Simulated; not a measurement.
# GdPbAu, r2SCAN +U: a self-consistent calculation at fixed positions

Program: an electronic-structure code (development build), plane waves with its own PAW datasets. The cell is strained, with displaced atoms. It was generated, and needn't be a real material.

## Input

Lengths are in Å, energies in eV and positions fractional. Keys for the starting density, mixing and convergence are left out.

```yaml
crystal:
  lattice:
    - [0.008998, 3.273159, 3.323082]
    - [3.378579, -0.06539, 3.39747]
    - [3.361399, 3.330367, -0.04821]
  atoms:
    - { symbol: Gd, position: [0.527091, 0.501626, 0.505462] }
    - { symbol: Pb, position: [0.957942, 0.986905, 0.992201] }
    - { symbol: Au, position: [0.269136, 0.173144, 0.312604] }
kpoints:
  mp_grid: { grid: [5, 5, 5], shift: [0.5, 0.5, 0.5] }
magnetization:
  spin_polarized: false
scf:
  occupations: { method: fermi_dirac, width: 0.0148 }
hamiltonian:
  pseudopotentials: { kind: paw }
  xc: r2scan
  hubbard:
    projectors: all-electron-ortho-atomic
    sites: [{ species: Gd, l: f, u_eff: 2.61 }]
basis:
  ecutwfc: 500
```

## Result

- Free energy: -34423.4430 eV per cell, -11474.4810 eV per atom (its zero depends on the PAW datasets)
- Energy extrapolated to zero smearing: -34423.4420 eV per cell
- Valence electrons: 51
- k-points at the start of the run: 63
- Spin: not polarised

Electrons near each atom are the smooth valence density's integral over a sphere (radii in Å: Gd 1.40, Pb 1.40, Au 1.40). The spheres may overlap, only waves up to 11 Å⁻¹ are summed, and the values aren't ionic charges.

| Atom | Electrons |
|---|---|
| Gd 1 | 16.01 |
| Pb 2 | 12.26 |
| Au 3 | 18.14 |

Eigenvalues of the Hubbard occupation matrices (for one spin):

- Gd 1 4f: 0.00 0.00 0.00 0.93 0.96 0.97 0.98

Long-wave Fourier components of the smooth valence density, as its integral over the cell times exp(-iG·r), in electrons:

| h k l | d, Å | Re | Im |
|---|---|---|---|
| 0 1 0 | 3.941 | 3.33 | -11.7 |
| 0 0 1 | 3.915 | -8.75 | -12.2 |
| 1 1 1 | 3.840 | -3.29 | 20.3 |
| 1 0 0 | 3.827 | -5.07 | -9.35 |
| 1 1 0 | 3.383 | 7.26 | -3.81 |
| 0 1 1 | 3.365 | 7.07 | -0.56 |
| 1 0 1 | 3.333 | 8.04 | 6.48 |
| 0 1 -1 | 2.419 | 20.2 | 7.56 |
| 1 2 1 | 2.395 | 21.5 | 4.71 |
| 1 0 -1 | 2.377 | 22.6 | 2.51 |
| 1 -1 0 | 2.371 | 21.2 | -5.49 |
| 1 1 2 | 2.365 | 21.4 | -3.42 |
| 2 1 1 | 2.332 | 20.7 | -1.10 |
| 1 2 0 | 2.062 | -8.36 | 8.02 |

This state isn't known to be the ground state.
